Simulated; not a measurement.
# C2PdRb2, a composed functional: a self-consistent calculation at fixed positions

Program: an electronic-structure code (development build), plane waves with its own PAW datasets. The cell is a known structure type with other elements put in, at an estimated volume. It was generated, and needn't be a real material.

## Input

Lengths are in Å, energies in eV and positions fractional. Keys for the starting density, mixing and convergence are left out.

```yaml
crystal:
  lattice:
    - [5.405492, 0.0, 0.0]
    - [-2.702746, 4.681297, 0.0]
    - [0.0, 0.0, 5.260206]
  atoms:
    - { symbol: C, position: [0.0, 0.0, 0.3794] }
    - { symbol: C, position: [0.0, 0.0, 0.6206] }
    - { symbol: Pd, position: [0.0, 0.0, 0.0] }
    - { symbol: Rb, position: [0.3333, 0.6667, 0.2758] }
    - { symbol: Rb, position: [0.6667, 0.3333, 0.7242] }
kpoints:
  mp_grid: { grid: [4, 4, 4], shift: [0.0, 0.0, 0.5] }
magnetization:
  spin_polarized: false
scf:
  occupations: { method: fermi_dirac }
  lower_state_search: "off"
hamiltonian:
  pseudopotentials: { kind: paw }
  xc: { exchange: { slater: 0.14, pbe: 0.86 }, correlation: pbe }
basis:
  ecutwfc: 420
```

## Result

- Free energy: -13941.4011 eV per cell, -2788.2802 eV per atom (its zero depends on the PAW datasets)
- Energy extrapolated to zero smearing: -13941.4011 eV per cell
- Valence electrons: 44
- k-points at the start of the run: 20
- Spin: not polarised

Electrons near each atom are the smooth valence density's integral over a sphere (radii in Å: C 1.06, Pd 1.40, Rb 1.40). The spheres may overlap, only waves up to 11 Å⁻¹ are summed, and the values aren't ionic charges.

| Atom | Electrons |
|---|---|
| C 1 | 4.26 |
| C 2 | 4.26 |
| Pd 3 | 17.57 |
| Rb 4 | 7.47 |
| Rb 5 | 7.47 |

Long-wave Fourier components of the smooth valence density, as its integral over the cell times exp(-iG·r), in electrons:

| h k l | d, Å | Re | Im |
|---|---|---|---|
| 0 0 1 | 5.260 | 8.45 | 0.00 |
| 0 1 0 | 4.681 | 15.4 | 0.00 |
| 1 0 0 | 4.681 | 15.4 | 0.00 |
| 1 -1 0 | 4.681 | 15.4 | 0.00 |
| 0 1 1 | 3.497 | 18.4 | 0.00 |
| 0 1 -1 | 3.497 | 1.31 | 0.00 |
| 1 0 1 | 3.497 | 1.31 | 0.00 |
| 1 0 -1 | 3.497 | 18.4 | 0.00 |
| 1 -1 1 | 3.497 | 18.4 | 0.00 |
| 1 -1 -1 | 3.497 | 1.31 | 0.00 |
| 1 1 0 | 2.703 | 21.8 | 0.00 |
| 1 -2 0 | 2.703 | 21.8 | 0.00 |
| 2 -1 0 | 2.703 | 21.8 | 0.00 |
| 0 0 2 | 2.630 | 4.11 | 0.00 |

This state isn't known to be the ground state.
